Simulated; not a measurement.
# Sm2Co4Si4, PBE: a self-consistent calculation at fixed positions

Program: an electronic-structure code (development build), plane waves with its own PAW datasets. The cell is a known structure type with other elements put in, at an estimated volume. It was generated, and needn't be a real material.

## Input

Lengths are in Å, energies in eV and positions fractional. Keys for the starting density, mixing and convergence are left out.

```yaml
crystal:
  lattice:
    - [4.00476387, 4.00476387, 0.0]
    - [-4.00476387, 4.00476387, 0.0]
    - [2.00238143, 2.00238143, -5.01577537]
  atoms:
    - { symbol: Sm, position: [0.0, 0.0, 0.0] }
    - { symbol: Sm, position: [0.5, 0.5, 0.0] }
    - { symbol: Co, position: [0.0, 0.75, 0.5] }
    - { symbol: Co, position: [0.5, 0.25, 0.5] }
    - { symbol: Co, position: [0.0, 0.25, 0.5] }
    - { symbol: Co, position: [0.5, 0.75, 0.5] }
    - { symbol: Si, position: [0.3745, 0.0, 0.251] }
    - { symbol: Si, position: [0.8745, 0.5, 0.251] }
    - { symbol: Si, position: [0.1255, 0.5, 0.749] }
    - { symbol: Si, position: [0.6255, 0.0, 0.749] }
kpoints:
  mp_grid: { grid: [4, 3, 4], shift: [0.0, 0.0, 0.5] }
magnetization:
  spin_polarized: true
scf:
  occupations: { method: methfessel_paxton, width: 0.2869 }
hamiltonian:
  pseudopotentials: { kind: paw }
  xc: pbe
basis:
  ecutwfc: 420
```

## Result

- Free energy: -39543.3983 eV per cell, -3954.3398 eV per atom (its zero depends on the PAW datasets)
- Energy extrapolated to zero smearing: -39543.3980 eV per cell
- Valence electrons: 116
- k-points at the start of the run: 24 (the crystal's symmetry wasn't imposed)
- Spin: collinear
- Total spin moment of the cell: about 11.4 μB

Electrons near each atom are the smooth valence density's integral over a sphere (radii in Å: Sm 1.40, Co 1.39, Si 1.40). The spheres may overlap, only waves up to 11 Å⁻¹ are summed, and the values aren't ionic charges. The spin moments are the program's own, from other spheres that don't overlap.

| Atom | Electrons | Spin moment, μB |
|---|---|---|
| Sm 1 | 13.75 | 5.45 |
| Sm 2 | 13.75 | 5.45 |
| Co 3 | 16.81 | -0.01 |
| Co 4 | 16.81 | -0.01 |
| Co 5 | 16.81 | -0.01 |
| Co 6 | 16.81 | -0.01 |
| Si 7 | 3.66 | -0.01 |
| Si 8 | 3.66 | -0.01 |
| Si 9 | 3.66 | -0.01 |
| Si 10 | 3.66 | -0.01 |

Long-wave Fourier components of the smooth valence density, as its integral over the cell times exp(-iG·r), in electrons:

| h k l | d, Å | Re | Im |
|---|---|---|---|
| 0 0 1 | 5.016 | -35.8 | 0.00 |
| 1 1 0 | 3.719 | 15.9 | 0.00 |
| 1 -1 0 | 3.719 | 15.9 | 0.00 |
| 1 1 1 | 3.719 | 15.9 | 0.00 |
| 1 -1 1 | 3.719 | 15.9 | 0.00 |
| 0 2 0 | 2.832 | -29.0 | 0.00 |
| 2 0 1 | 2.832 | -29.0 | 0.00 |
| 1 1 -1 | 2.567 | 16.5 | 0.00 |
| 1 -1 -1 | 2.567 | 16.5 | 0.00 |
| 1 1 2 | 2.567 | 16.5 | 0.00 |
| 1 -1 2 | 2.567 | 16.5 | 0.00 |
| 0 0 2 | 2.508 | 57.1 | 0.00 |
| 2 0 0 | 2.466 | 58.7 | 0.00 |
| 0 2 1 | 2.466 | 58.7 | 0.00 |

This state isn't known to be the ground state. An open f shell has many self-consistent states, and a run often ends in a higher one.
